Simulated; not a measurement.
# Lu2ClP, a composed functional: a self-consistent calculation at fixed positions

Program: an electronic-structure code (development build), plane waves with its own PAW datasets. The cell is a known structure type with other elements put in, at an estimated volume, with no exact symmetry. It was generated, and needn't be a real material.

## Input

Lengths are in Å, energies in eV and positions fractional. Keys for the starting density, mixing and convergence are left out.

```yaml
crystal:
  lattice:
    - [4.01458956, 0.04906977, -0.02212605]
    - [-1.96479926, 3.57462721, 0.09141392]
    - [-2.03110199, 1.33441346, 7.131591]
  atoms:
    - { symbol: Lu, position: [0.228676, 0.772634, 0.685712] }
    - { symbol: Lu, position: [0.771183, 0.236058, 0.307464] }
    - { symbol: Cl, position: [0.998015, 0.998608, 0.001198] }
    - { symbol: P, position: [0.504937, 0.495, 0.494989] }
kpoints:
  mp_grid: { grid: [5, 5, 3], shift: [0.0, 0.5, 0.0] }
magnetization:
  spin_polarized: false
scf:
  occupations: { method: fermi_dirac }
  lower_state_search: "off"
hamiltonian:
  pseudopotentials: { kind: paw }
  xc: { exchange: { b88: 0.66, rpbe: 0.34 }, correlation: lyp }
basis:
  ecutwfc: 420
```

## Result

- Free energy: -31346.2460 eV per cell, -7836.5615 eV per atom (its zero depends on the PAW datasets)
- Energy extrapolated to zero smearing: -31346.2135 eV per cell
- Valence electrons: 62
- k-points at the start of the run: 38
- Spin: not polarised

Electrons near each atom are the smooth valence density's integral over a sphere (radii in Å: Lu 1.40, Cl 1.28, P 1.39). The spheres may overlap, only waves up to 11 Å⁻¹ are summed, and the values aren't ionic charges.

| Atom | Electrons |
|---|---|
| Lu 1 | 22.87 |
| Lu 2 | 22.88 |
| Cl 3 | 6.19 |
| P 4 | 4.81 |

Long-wave Fourier components of the smooth valence density, as its integral over the cell times exp(-iG·r), in electrons:

| h k l | d, Å | Re | Im |
|---|---|---|---|
| 0 0 1 | 7.088 | -15.4 | -0.56 |
| 0 0 2 | 3.544 | -20.0 | -1.07 |
| 0 1 0 | 3.519 | 6.11 | -0.17 |
| 1 0 0 | 3.500 | 6.76 | 0.14 |
| 0 1 1 | 3.454 | -29.0 | 0.38 |
| 1 -1 -1 | 3.441 | 6.74 | 0.30 |
| 1 0 -1 | 3.348 | -28.9 | 0.68 |
| 1 -1 0 | 3.267 | -28.6 | -1.10 |
| 1 0 1 | 2.964 | 34.8 | 0.67 |
| 1 -1 -2 | 2.948 | 34.7 | -0.61 |
| 0 1 -1 | 2.918 | 34.7 | -1.39 |
| 0 1 2 | 2.809 | 21.7 | 0.13 |
| 1 0 -2 | 2.706 | 20.6 | -0.59 |
| 1 -1 1 | 2.647 | 20.3 | 0.97 |

This state isn't known to be the ground state.
